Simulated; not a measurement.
# Sb4Zr4Pd4, a composed functional: a self-consistent calculation at fixed positions

Program: an electronic-structure code (development build), plane waves with its own PAW datasets. The cell is strained, with displaced atoms. It was generated, and needn't be a real material.

## Input

Lengths are in Å, energies in eV and positions fractional. Keys for the starting density, mixing and convergence are left out.

```yaml
crystal:
  lattice:
    - [6.962746, 0.008905, 0.041759]
    - [0.005605, 4.286487, -0.024383]
    - [0.04823, -0.04474, 7.918657]
  atoms:
    - { symbol: Sb, position: [0.256415, 0.231913, 0.11548] }
    - { symbol: Sb, position: [0.234422, 0.746479, 0.616473] }
    - { symbol: Sb, position: [0.753367, 0.258856, 0.389506] }
    - { symbol: Sb, position: [0.747259, 0.747721, 0.886693] }
    - { symbol: Zr, position: [0.522774, 0.267961, 0.695642] }
    - { symbol: Zr, position: [0.982379, 0.755511, 0.201672] }
    - { symbol: Zr, position: [0.011485, 0.253298, 0.797496] }
    - { symbol: Zr, position: [0.479301, 0.754633, 0.302808] }
    - { symbol: Pd, position: [0.65043, 0.271754, 0.077538] }
    - { symbol: Pd, position: [0.849856, 0.749658, 0.565168] }
    - { symbol: Pd, position: [0.153088, 0.255588, 0.43482] }
    - { symbol: Pd, position: [0.344245, 0.754586, 0.931573] }
kpoints:
  mp_grid: { grid: [3, 4, 3], shift: [0.5, 0.0, 0.0] }
magnetization:
  spin_polarized: false
scf:
  occupations: { method: cold, width: 0.0169 }
  lower_state_search: "off"
hamiltonian:
  pseudopotentials: { kind: paw }
  xc:
    exchange: { pbe: { weight: 1.0, kappa: 1.283, mu: 0.2305 } }
    correlation: lyp
basis:
  ecutwfc: 420
```

## Result

- Free energy: -70711.3313 eV per cell, -5892.6109 eV per atom (its zero depends on the PAW datasets)
- Energy extrapolated to zero smearing: -70711.3314 eV per cell
- Valence electrons: 180
- k-points at the start of the run: 19
- Spin: not polarised

Electrons near each atom are the smooth valence density's integral over a sphere (radii in Å: Sb 1.40, Zr 1.40, Pd 1.40). The spheres may overlap, only waves up to 11 Å⁻¹ are summed, and the values aren't ionic charges.

| Atom | Electrons |
|---|---|
| Sb 1 | 13.45 |
| Sb 2 | 13.46 |
| Sb 3 | 13.48 |
| Sb 4 | 13.44 |
| Zr 5 | 9.99 |
| Zr 6 | 10.00 |
| Zr 7 | 10.02 |
| Zr 8 | 10.00 |
| Pd 9 | 17.50 |
| Pd 10 | 17.54 |
| Pd 11 | 17.52 |
| Pd 12 | 17.49 |

Long-wave Fourier components of the smooth valence density, as its integral over the cell times exp(-iG·r), in electrons:

| h k l | d, Å | Re | Im |
|---|---|---|---|
| 0 0 1 | 7.918 | -1.52 | -0.63 |
| 1 0 0 | 6.962 | 1.17 | 0.10 |
| 1 0 1 | 5.260 | -22.2 | 1.05 |
| 1 0 -1 | 5.197 | -22.7 | -2.25 |
| 0 1 0 | 4.286 | -2.43 | 0.27 |
| 0 0 2 | 3.959 | 17.1 | -1.32 |
| 0 1 -1 | 3.788 | 22.9 | 1.81 |
| 0 1 1 | 3.752 | -21.2 | 0.07 |
| 1 1 0 | 3.654 | 1.91 | -1.78 |
| 1 -1 0 | 3.646 | 0.48 | -4.65 |
| 2 0 0 | 3.481 | -30.4 | -0.86 |
| 1 0 2 | 3.459 | -4.46 | -0.29 |
| 1 0 -2 | 3.424 | 5.76 | -0.66 |
| 1 -1 1 | 3.332 | -8.34 | -2.13 |

This state isn't known to be the ground state.
